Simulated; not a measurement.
# Re4N8, r2SCAN: a self-consistent calculation at fixed positions

Program: an electronic-structure code (development build), plane waves with its own PAW datasets. The cell is strained, with displaced atoms. It was generated, and needn't be a real material.

## Input

Lengths are in Å, energies in eV and positions fractional. Keys for the starting density, mixing and convergence are left out.

```yaml
crystal:
  lattice:
    - [3.567059, 0.044689, -0.119109]
    - [0.078977, 6.299924, -0.09027]
    - [-1.933954, -0.087205, 4.619468]
  atoms:
    - { symbol: Re, position: [0.345879, 0.348684, 0.218119] }
    - { symbol: Re, position: [0.672389, 0.839501, 0.290492] }
    - { symbol: Re, position: [0.689652, 0.667964, 0.810947] }
    - { symbol: Re, position: [0.366247, 0.172301, 0.685518] }
    - { symbol: "N", position: [0.194624, 0.039816, 0.009695] }
    - { symbol: "N", position: [0.748858, 0.536169, 0.452883] }
    - { symbol: "N", position: [0.788525, 0.968989, 0.967649] }
    - { symbol: "N", position: [0.173717, 0.444241, 0.55215] }
    - { symbol: "N", position: [0.271847, 0.645377, 0.025299] }
    - { symbol: "N", position: [0.784843, 0.12894, 0.493506] }
    - { symbol: "N", position: [0.730698, 0.358992, 0.946257] }
    - { symbol: "N", position: [0.237605, 0.876119, 0.536079] }
kpoints:
  mp_grid: { grid: [6, 3, 4], shift: [0.5, 0.0, 0.5] }
magnetization:
  spin_polarized: false
scf:
  occupations: { method: fermi_dirac }
  lower_state_search: "off"
hamiltonian:
  pseudopotentials: { kind: paw }
  xc: r2scan
basis:
  ecutwfc: 500
```

## Result

- Free energy: -46595.9816 eV per cell, -3882.9985 eV per atom (its zero depends on the PAW datasets)
- Energy extrapolated to zero smearing: -46595.9615 eV per cell
- Valence electrons: 100
- k-points at the start of the run: 36
- Spin: not polarised

Electrons near each atom are the smooth valence density's integral over a sphere (radii in Å: Re 1.40, N 1.02). The spheres may overlap, only waves up to 11 Å⁻¹ are summed, and the values aren't ionic charges.

| Atom | Electrons |
|---|---|
| Re 1 | 14.55 |
| Re 2 | 14.73 |
| Re 3 | 14.53 |
| Re 4 | 15.22 |
| N 5 | 5.21 |
| N 6 | 5.44 |
| N 7 | 5.38 |
| N 8 | 5.34 |
| N 9 | 5.30 |
| N 10 | 5.26 |
| N 11 | 5.28 |
| N 12 | 5.21 |

Long-wave Fourier components of the smooth valence density, as the integral over the cell of the density times exp(-iG·r), in electrons:

| h k l | d, Å | Re | Im |
|---|---|---|---|
| 0 1 0 | 6.297 | -0.03 | -0.56 |
| 0 0 1 | 4.551 | -0.69 | 1.02 |
| 0 1 -1 | 3.737 | -3.30 | 2.73 |
| 0 1 1 | 3.642 | -0.39 | 4.27 |
| 1 0 -1 | 3.392 | 0.56 | 0.76 |
| 1 0 0 | 3.244 | -14.6 | 2.56 |
| 0 2 0 | 3.148 | -5.58 | 1.83 |
| 1 1 -1 | 3.028 | -4.83 | 0.44 |
| 1 -1 -1 | 2.946 | -9.18 | 3.62 |
| 1 1 0 | 2.898 | -14.8 | 2.26 |
| 1 -1 0 | 2.870 | 17.2 | -0.97 |
| 0 2 -1 | 2.623 | -20.0 | 0.33 |
| 0 2 1 | 2.557 | 19.1 | -2.51 |
| 1 0 -2 | 2.388 | 32.6 | -1.59 |

This state isn't known to be the ground state.
